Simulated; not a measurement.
# Pt8In4Sr8, a composed functional: a self-consistent calculation at fixed positions

Program: an electronic-structure code (development build), plane waves with its own PAW datasets. The cell is strained, with displaced atoms. It was generated, and needn't be a real material.

## Input

Lengths are in Å, energies in eV and positions fractional. Keys for the starting density, mixing and convergence are left out.

```yaml
crystal:
  lattice:
    - [3.588779, 3.107102, 8.256909]
    - [5.160533, -2.969495, 0.158446]
    - [1.789512, 6.174663, -8.120168]
  atoms:
    - { symbol: Pt, position: [0.142442, 0.135591, 0.159939] }
    - { symbol: Pt, position: [0.633793, 0.662443, 0.656936] }
    - { symbol: Pt, position: [0.286893, 0.480741, 0.726152] }
    - { symbol: Pt, position: [0.750517, 0.998933, 0.231995] }
    - { symbol: Pt, position: [0.397494, 0.40203, 0.395716] }
    - { symbol: Pt, position: [0.878007, 0.836625, 0.886259] }
    - { symbol: Pt, position: [0.254046, 0.971658, 0.756517] }
    - { symbol: Pt, position: [0.760019, 0.488173, 0.240357] }
    - { symbol: In, position: [0.196771, 0.804558, 0.95422] }
    - { symbol: In, position: [0.694697, 0.30513, 0.451587] }
    - { symbol: In, position: [0.285369, 0.716834, 0.567252] }
    - { symbol: In, position: [0.817321, 0.144156, 0.066491] }
    - { symbol: Sr, position: [0.420853, 0.268995, 0.062948] }
    - { symbol: Sr, position: [0.905475, 0.802146, 0.550094] }
    - { symbol: Sr, position: [0.484791, 0.839181, 0.329829] }
    - { symbol: Sr, position: [0.995874, 0.35625, 0.843108] }
    - { symbol: Sr, position: [0.088868, 0.199343, 0.449232] }
    - { symbol: Sr, position: [0.565569, 0.720539, 0.925646] }
    - { symbol: Sr, position: [0.001579, 0.653832, 0.187364] }
    - { symbol: Sr, position: [0.527385, 0.148875, 0.683155] }
kpoints:
  mp_grid: { grid: [2, 3, 2], shift: [0.0, 0.5, 0.0] }
magnetization:
  spin_polarized: false
scf:
  occupations: { method: fermi_dirac, width: 0.1149 }
  lower_state_search: "off"
hamiltonian:
  pseudopotentials: { kind: paw }
  xc: { exchange: r2scan, correlation: pbe }
basis:
  ecutwfc: 500
```

## Result

- Free energy: -151174.9905 eV per cell, -7558.7495 eV per atom (its zero depends on the PAW datasets)
- Energy extrapolated to zero smearing: -151174.8407 eV per cell
- Valence electrons: 276
- k-points at the start of the run: 8
- Spin: not polarised

Electrons near each atom are the smooth valence density's integral over a sphere (radii in Å: Pt 1.40, In 1.40, Sr 1.40). The spheres may overlap, only waves up to 11 Å⁻¹ are summed, and the values aren't ionic charges.

| Atom | Electrons |
|---|---|
| Pt 1 | 16.92 |
| Pt 2 | 16.95 |
| Pt 3 | 17.16 |
| Pt 4 | 17.13 |
| Pt 5 | 16.94 |
| Pt 6 | 17.04 |
| Pt 7 | 17.16 |
| Pt 8 | 16.99 |
| In 9 | 11.53 |
| In 10 | 11.55 |
| In 11 | 12.00 |
| In 12 | 11.83 |
| Sr 13 | 8.02 |
| Sr 14 | 8.02 |
| Sr 15 | 8.03 |
| Sr 16 | 8.04 |
| Sr 17 | 8.05 |
| Sr 18 | 8.10 |
| Sr 19 | 8.10 |
| Sr 20 | 8.11 |

Long-wave Fourier components of the smooth valence density, as its integral over the cell times exp(-iG·r), in electrons:

| h k l | d, Å | Re | Im |
|---|---|---|---|
| 0 0 1 | 9.351 | -0.04 | 0.45 |
| 1 0 0 | 8.570 | -4.01 | 0.98 |
| 1 0 -1 | 8.155 | -3.82 | 15.5 |
| 0 1 0 | 5.821 | 3.88 | 8.45 |
| 1 0 1 | 5.340 | 67.5 | -3.99 |
| 1 1 -1 | 5.297 | -7.18 | 1.81 |
| 0 1 -1 | 5.182 | 68.8 | 7.61 |
| 1 1 0 | 5.135 | 17.3 | 1.95 |
| 1 0 -2 | 5.042 | 3.88 | -1.52 |
| 0 1 1 | 4.732 | -8.59 | 0.98 |
| 0 0 2 | 4.675 | -28.9 | -7.27 |
| 2 0 -1 | 4.669 | 1.75 | 3.99 |
| 1 -1 0 | 4.549 | 29.2 | -0.79 |
| 1 -1 -1 | 4.325 | -1.03 | -4.04 |

This state isn't known to be the ground state.
